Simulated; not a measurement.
# Si2Se4Al2, r2SCAN: a self-consistent calculation at fixed positions

Program: an electronic-structure code (development build), plane waves with its own PAW datasets. The cell is a known structure type with other elements put in, then strained and with its atoms displaced. It was generated, and needn't be a real material.

## Input

Lengths are in Å, energies in eV and positions fractional. Keys for the starting density, mixing and convergence are left out.

```yaml
crystal:
  lattice:
    - [0.062062, 0.029961, 6.04199]
    - [3.903428, -3.883509, 3.041628]
    - [3.893157, 3.9353, -2.961845]
  atoms:
    - { symbol: Si, position: [0.225388, 0.014032, 0.016084] }
    - { symbol: Si, position: [0.738922, 0.011602, 0.014325] }
    - { symbol: Se, position: [0.683707, 0.548297, 0.87755] }
    - { symbol: Se, position: [0.122111, 0.167453, 0.498089] }
    - { symbol: Se, position: [0.370626, 0.501427, 0.199598] }
    - { symbol: Se, position: [0.784499, 0.918827, 0.463655] }
    - { symbol: Al, position: [0.771774, 0.47577, 0.430056] }
    - { symbol: Al, position: [0.305678, 0.509449, 0.55395] }
kpoints:
  mp_grid: { grid: [4, 4, 3], shift: [0.5, 0.5, 0.0] }
magnetization:
  spin_polarized: false
scf:
  occupations: { method: gaussian, width: 0.118 }
  lower_state_search: "off"
hamiltonian:
  pseudopotentials: { kind: paw }
  xc: r2scan
basis:
  ecutwfc: 500
```

## Result

- Free energy: -24269.5607 eV per cell, -3033.6951 eV per atom (its zero depends on the PAW datasets)
- Energy extrapolated to zero smearing: -24269.5495 eV per cell
- Valence electrons: 78
- k-points at the start of the run: 24
- Spin: not polarised

Electrons near each atom are the smooth valence density's integral over a sphere (radii in Å: Si 1.40, Se 1.40, Al 1.40). The spheres may overlap, only waves up to 11 Å⁻¹ are summed, and the values aren't ionic charges.

| Atom | Electrons |
|---|---|
| Si 1 | 2.60 |
| Si 2 | 2.64 |
| Se 3 | 15.02 |
| Se 4 | 15.24 |
| Se 5 | 15.26 |
| Se 6 | 14.91 |
| Al 7 | 2.82 |
| Al 8 | 1.97 |

Long-wave Fourier components of the smooth valence density, as its integral over the cell times exp(-iG·r), in electrons:

| h k l | d, Å | Re | Im |
|---|---|---|---|
| 0 0 1 | 5.567 | -11.3 | -7.64 |
| 0 1 0 | 5.495 | -6.42 | -1.63 |
| 1 1 0 | 4.823 | 4.47 | -4.06 |
| 1 0 0 | 4.809 | -2.27 | 6.51 |
| 1 1 -1 | 4.765 | -9.56 | 0.82 |
| 1 0 -1 | 4.728 | -4.88 | -1.67 |
| 0 1 -1 | 3.924 | -22.7 | 6.63 |
| 0 1 1 | 3.897 | -25.4 | 8.30 |
| 1 0 1 | 3.068 | -27.8 | 5.31 |
| 1 1 1 | 3.065 | 26.2 | -10.5 |
| 1 2 0 | 3.029 | -24.5 | 7.81 |
| 1 2 -1 | 3.021 | 30.8 | -9.87 |
| 2 1 -1 | 3.020 | 39.2 | -1.50 |
| 1 1 -2 | 3.020 | -23.3 | -3.07 |

This state isn't known to be the ground state.
